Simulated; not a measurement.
# Te4Au2Cl2, PBE: a self-consistent calculation at fixed positions

Program: an electronic-structure code (development build), plane waves with its own PAW datasets. The cell is strained, with displaced atoms. It was generated, and needn't be a real material.

## Input

Lengths are in Å, energies in eV and positions fractional. Keys for the starting density, mixing and convergence are left out.

```yaml
crystal:
  lattice:
    - [4.02652, -0.070289, 0.003458]
    - [2.117006, -6.174204, 0.148347]
    - [-0.007547, 0.216782, -8.867021]
  atoms:
    - { symbol: Te, position: [0.605638, 0.783426, 0.955313] }
    - { symbol: Te, position: [0.394678, 0.215319, 0.445746] }
    - { symbol: Te, position: [0.383108, 0.221446, 0.055678] }
    - { symbol: Te, position: [0.619906, 0.773092, 0.544762] }
    - { symbol: Au, position: [0.071263, 0.830766, 0.74961] }
    - { symbol: Au, position: [0.945041, 0.173042, 0.250244] }
    - { symbol: Cl, position: [0.834456, 0.320511, 0.747529] }
    - { symbol: Cl, position: [0.159355, 0.669427, 0.255263] }
kpoints:
  mp_grid: { grid: [5, 3, 2], shift: [0.5, 0.0, 0.5] }
magnetization:
  spin_polarized: false
scf:
  occupations: { method: fermi_dirac }
  lower_state_search: "off"
hamiltonian:
  pseudopotentials: { kind: paw }
  xc: pbe
basis:
  ecutwfc: 420
```

## Result

- Free energy: -56379.3185 eV per cell, -7047.4148 eV per atom (its zero depends on the PAW datasets)
- Energy extrapolated to zero smearing: -56379.3053 eV per cell
- Valence electrons: 116
- k-points at the start of the run: 15
- Spin: not polarised

Electrons near each atom are the smooth valence density's integral over a sphere (radii in Å: Te 1.40, Au 1.40, Cl 1.28). The spheres may overlap, only waves up to 11 Å⁻¹ are summed, and the values aren't ionic charges.

| Atom | Electrons |
|---|---|
| Te 1 | 14.00 |
| Te 2 | 14.02 |
| Te 3 | 14.05 |
| Te 4 | 13.97 |
| Au 5 | 17.85 |
| Au 6 | 17.95 |
| Cl 7 | 6.13 |
| Cl 8 | 6.14 |

Long-wave Fourier components of the smooth valence density, as its integral over the cell times exp(-iG·r), in electrons:

| h k l | d, Å | Re | Im |
|---|---|---|---|
| 0 0 1 | 8.859 | -0.43 | -1.78 |
| 0 1 0 | 6.131 | 20.6 | -0.26 |
| 0 1 -1 | 5.159 | 34.0 | -0.47 |
| 0 1 1 | 4.931 | -32.6 | -0.10 |
| 0 0 2 | 4.430 | -1.41 | -0.02 |
| 1 1 0 | 3.864 | -8.29 | -1.31 |
| 1 0 0 | 3.786 | -3.45 | -1.06 |
| 0 1 -2 | 3.676 | -1.80 | 1.47 |
| 1 1 -1 | 3.562 | 0.97 | -3.06 |
| 1 1 1 | 3.521 | -1.40 | 1.92 |
| 0 1 2 | 3.511 | -2.62 | 2.40 |
| 1 0 1 | 3.500 | -5.64 | -0.77 |
| 1 0 -1 | 3.463 | 5.01 | -1.50 |
| 0 2 0 | 3.066 | -52.6 | -0.70 |

This state isn't known to be the ground state.
